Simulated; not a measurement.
# K6Zn2Se4, PBE: a self-consistent calculation at fixed positions

Program: an electronic-structure code (development build), plane waves with its own PAW datasets. The cell is a known structure type with other elements put in, then strained and with its atoms displaced. It was generated, and needn't be a real material.

## Input

Lengths are in Å, energies in eV and positions fractional. Keys for the starting density, mixing and convergence are left out.

```yaml
crystal:
  lattice:
    - [4.5346, 2.457728, 6.018828]
    - [-4.459321, 2.548366, 5.924624]
    - [0.116134, -5.108079, 6.015189]
  atoms:
    - { symbol: K, position: [0.965916, 0.553239, 0.248966] }
    - { symbol: K, position: [0.251653, 0.967922, 0.53751] }
    - { symbol: K, position: [0.530892, 0.256029, 0.958576] }
    - { symbol: K, position: [0.040579, 0.464612, 0.754414] }
    - { symbol: K, position: [0.750412, 0.033875, 0.462695] }
    - { symbol: K, position: [0.459535, 0.742815, 0.049494] }
    - { symbol: Zn, position: [0.003537, 0.998547, 0.999635] }
    - { symbol: Zn, position: [0.485999, 0.50317, 0.50593] }
    - { symbol: Se, position: [0.137507, 0.132689, 0.136559] }
    - { symbol: Se, position: [0.354002, 0.36929, 0.361408] }
    - { symbol: Se, position: [0.860901, 0.87125, 0.874326] }
    - { symbol: Se, position: [0.623848, 0.624611, 0.633145] }
kpoints:
  mp_grid: { grid: [3, 3, 3], shift: [0.5, 0.0, 0.0] }
magnetization:
  spin_polarized: false
scf:
  occupations: { method: fermi_dirac }
  lower_state_search: "off"
hamiltonian:
  pseudopotentials: { kind: paw }
  xc: pbe
basis:
  ecutwfc: 420
```

## Result

- Free energy: -37750.0978 eV per cell, -3145.8415 eV per atom (its zero depends on the PAW datasets)
- Energy extrapolated to zero smearing: -37750.0292 eV per cell
- Valence electrons: 142
- k-points at the start of the run: 14
- Spin: not polarised

Electrons near each atom are the smooth valence density's integral over a sphere (radii in Å: K 1.40, Zn 1.40, Se 1.40). The spheres may overlap, only waves up to 11 Å⁻¹ are summed, and the values aren't ionic charges.

| Atom | Electrons |
|---|---|
| K 1 | 7.85 |
| K 2 | 7.84 |
| K 3 | 7.86 |
| K 4 | 7.84 |
| K 5 | 7.83 |
| K 6 | 7.84 |
| Zn 7 | 11.21 |
| Zn 8 | 11.23 |
| Se 9 | 15.00 |
| Se 10 | 15.01 |
| Se 11 | 15.02 |
| Se 12 | 15.04 |

Long-wave Fourier components of the smooth valence density, as its integral over the cell times exp(-iG·r), in electrons:

| h k l | d, Å | Re | Im |
|---|---|---|---|
| 0 1 0 | 7.100 | -0.77 | 0.42 |
| 1 0 0 | 7.088 | -0.48 | -3.32 |
| 0 0 1 | 7.034 | 0.74 | -0.97 |
| 1 1 1 | 5.985 | 0.28 | 2.97 |
| 1 0 1 | 5.963 | 6.49 | -0.09 |
| 0 1 1 | 5.798 | 9.36 | -0.71 |
| 1 1 0 | 5.773 | 7.75 | 1.64 |
| 1 -1 0 | 4.495 | 56.9 | 2.11 |
| 0 1 -1 | 4.457 | 53.6 | 0.99 |
| 1 0 -1 | 4.380 | 55.7 | 2.87 |
| 2 1 1 | 3.895 | -23.0 | -2.68 |
| 1 1 2 | 3.885 | -25.2 | -2.40 |
| 1 2 1 | 3.852 | -24.2 | -0.98 |
| 1 -1 1 | 3.835 | 0.95 | -2.45 |

This state isn't known to be the ground state.
